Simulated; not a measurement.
# Ni2Na4O4, PBE: a self-consistent calculation at fixed positions

Program: an electronic-structure code (development build), plane waves with its own PAW datasets. The cell is strained, with displaced atoms. It was generated, and needn't be a real material.

## Input

Lengths are in Å, energies in eV and positions fractional. Keys for the starting density, mixing and convergence are left out.

```yaml
crystal:
  lattice:
    - [2.854438, -0.013714, -0.00577]
    - [1.451874, -5.076563, 0.001995]
    - [0.016941, 0.00797, -8.242773]
  atoms:
    - { symbol: Ni, position: [0.177054, 0.746423, 0.996973] }
    - { symbol: Ni, position: [0.811369, 0.241846, 0.499874] }
    - { symbol: Na, position: [0.425247, 0.249689, 0.155031] }
    - { symbol: Na, position: [0.616194, 0.817722, 0.657204] }
    - { symbol: Na, position: [0.120518, 0.71252, 0.351012] }
    - { symbol: Na, position: [0.788836, 0.301799, 0.814376] }
    - { symbol: O, position: [0.50666, 0.063144, 0.396764] }
    - { symbol: O, position: [0.581024, 0.941511, 0.911878] }
    - { symbol: O, position: [0.295692, 0.447029, 0.577937] }
    - { symbol: O, position: [0.671158, 0.540115, 0.085182] }
kpoints:
  mp_grid: { grid: [7, 4, 3], shift: [0.5, 0.5, 0.5] }
magnetization:
  spin_polarized: false
scf:
  occupations: { method: fermi_dirac }
  lower_state_search: "off"
hamiltonian:
  pseudopotentials: { kind: paw }
  xc: pbe
basis:
  ecutwfc: 420
```

## Result

- Free energy: -19894.8025 eV per cell, -1989.4802 eV per atom (its zero depends on the PAW datasets)
- Energy extrapolated to zero smearing: -19894.7908 eV per cell
- Valence electrons: 96
- k-points at the start of the run: 42
- Spin: not polarised

Electrons near each atom are the smooth valence density's integral over a sphere (radii in Å: Ni 1.38, Na 1.40, O 0.95). The spheres may overlap, only waves up to 11 Å⁻¹ are summed, and the values aren't ionic charges.

| Atom | Electrons |
|---|---|
| Ni 1 | 18.74 |
| Ni 2 | 19.05 |
| Na 3 | 8.77 |
| Na 4 | 8.50 |
| Na 5 | 8.48 |
| Na 6 | 8.45 |
| O 7 | 5.75 |
| O 8 | 5.68 |
| O 9 | 5.73 |
| O 10 | 5.74 |

Long-wave Fourier components of the smooth valence density, as its integral over the cell times exp(-iG·r), in electrons:

| h k l | d, Å | Re | Im |
|---|---|---|---|
| 0 0 1 | 8.243 | -1.37 | 0.65 |
| 0 1 0 | 5.069 | -0.92 | -1.08 |
| 0 1 -1 | 4.322 | -1.90 | 19.9 |
| 0 1 1 | 4.314 | -3.01 | 23.3 |
| 0 0 2 | 4.121 | 26.7 | 0.10 |
| 0 1 -2 | 3.201 | 2.60 | -7.49 |
| 0 1 2 | 3.195 | -3.12 | 12.5 |
| 1 1 0 | 2.755 | 16.4 | 9.58 |
| 0 0 3 | 2.748 | 0.63 | -3.62 |
| 1 0 0 | 2.741 | -4.89 | 5.52 |
| 1 1 1 | 2.615 | 12.4 | 1.75 |
| 1 1 -1 | 2.610 | -9.29 | 2.46 |
| 1 0 1 | 2.604 | -14.2 | -14.3 |
| 1 0 -1 | 2.597 | 9.58 | -13.5 |

This state isn't known to be the ground state.
